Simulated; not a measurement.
# Si2, CAM-B3LYP: a self-consistent calculation at fixed positions

Program: an electronic-structure code (development build), plane waves with its own PAW datasets. The system is an isolated atom, molecule or cluster in a periodic box.

## Input

Lengths are in Å, energies in eV and positions fractional. Keys for the starting density, mixing and convergence are left out.

```yaml
crystal:
  lattice:
    - [11.142908, 0.0, 0.0]
    - [0.0, 11.142908, 0.0]
    - [0.0, 0.0, 11.142908]
  atoms:
    - { symbol: Si, position: [0.5, 0.5, 0.41130201], spin: 4.0 }
    - { symbol: Si, position: [0.5, 0.5, 0.58869799], spin: 0.0 }
kpoints:
  mp_grid: { grid: [1, 1, 1], shift: [0, 0, 0] }
magnetization:
  spin_polarized: true
scf:
  occupations: { method: fermi_dirac, width: 0.0642 }
hamiltonian:
  pseudopotentials: { kind: paw }
  xc: cam_b3lyp
basis:
  ecutwfc: 420
```

## Result

- Free energy: -1273.4843 eV per cell, -636.7422 eV per atom (its zero depends on the PAW datasets)
- Energy extrapolated to zero smearing: -1273.4843 eV per cell
- Valence electrons: 8
- k-points at the start of the run: 1
- Spin: collinear
- Total spin moment of the cell: about 2.0 μB

Electrons near each atom are the smooth valence density's integral over a sphere (radii in Å: Si 1.40). The spheres may overlap, only waves up to 11 Å⁻¹ are summed, and the values aren't ionic charges. The spin moments are the program's own, from other spheres that don't overlap.

| Atom | Electrons | Spin moment, μB |
|---|---|---|
| Si 1 | 3.14 | 0.22 |
| Si 2 | 3.14 | 0.22 |

Long-wave Fourier components of the smooth valence density, as its integral over the cell times exp(-iG·r), in electrons:

| h k l | d, Å | Re | Im |
|---|---|---|---|
| 0 0 1 | 11.143 | -6.21 | 0.00 |
| 0 1 0 | 11.143 | -7.23 | 0.00 |
| 1 0 0 | 11.143 | -7.23 | 0.00 |
| 0 1 1 | 7.879 | 5.62 | 0.00 |
| 0 1 -1 | 7.879 | 5.62 | 0.00 |
| 1 0 1 | 7.879 | 5.62 | 0.00 |
| 1 0 -1 | 7.879 | 5.62 | 0.00 |
| 1 1 0 | 7.879 | 6.66 | 0.00 |
| 1 -1 0 | 7.879 | 6.43 | 0.00 |
| 1 1 1 | 6.433 | -5.18 | 0.00 |
| 1 1 -1 | 6.433 | -5.18 | 0.00 |
| 1 -1 1 | 6.433 | -4.99 | 0.00 |
| 1 -1 -1 | 6.433 | -4.99 | 0.00 |
| 0 0 2 | 5.572 | 2.61 | 0.00 |

This state isn't known to be the ground state.
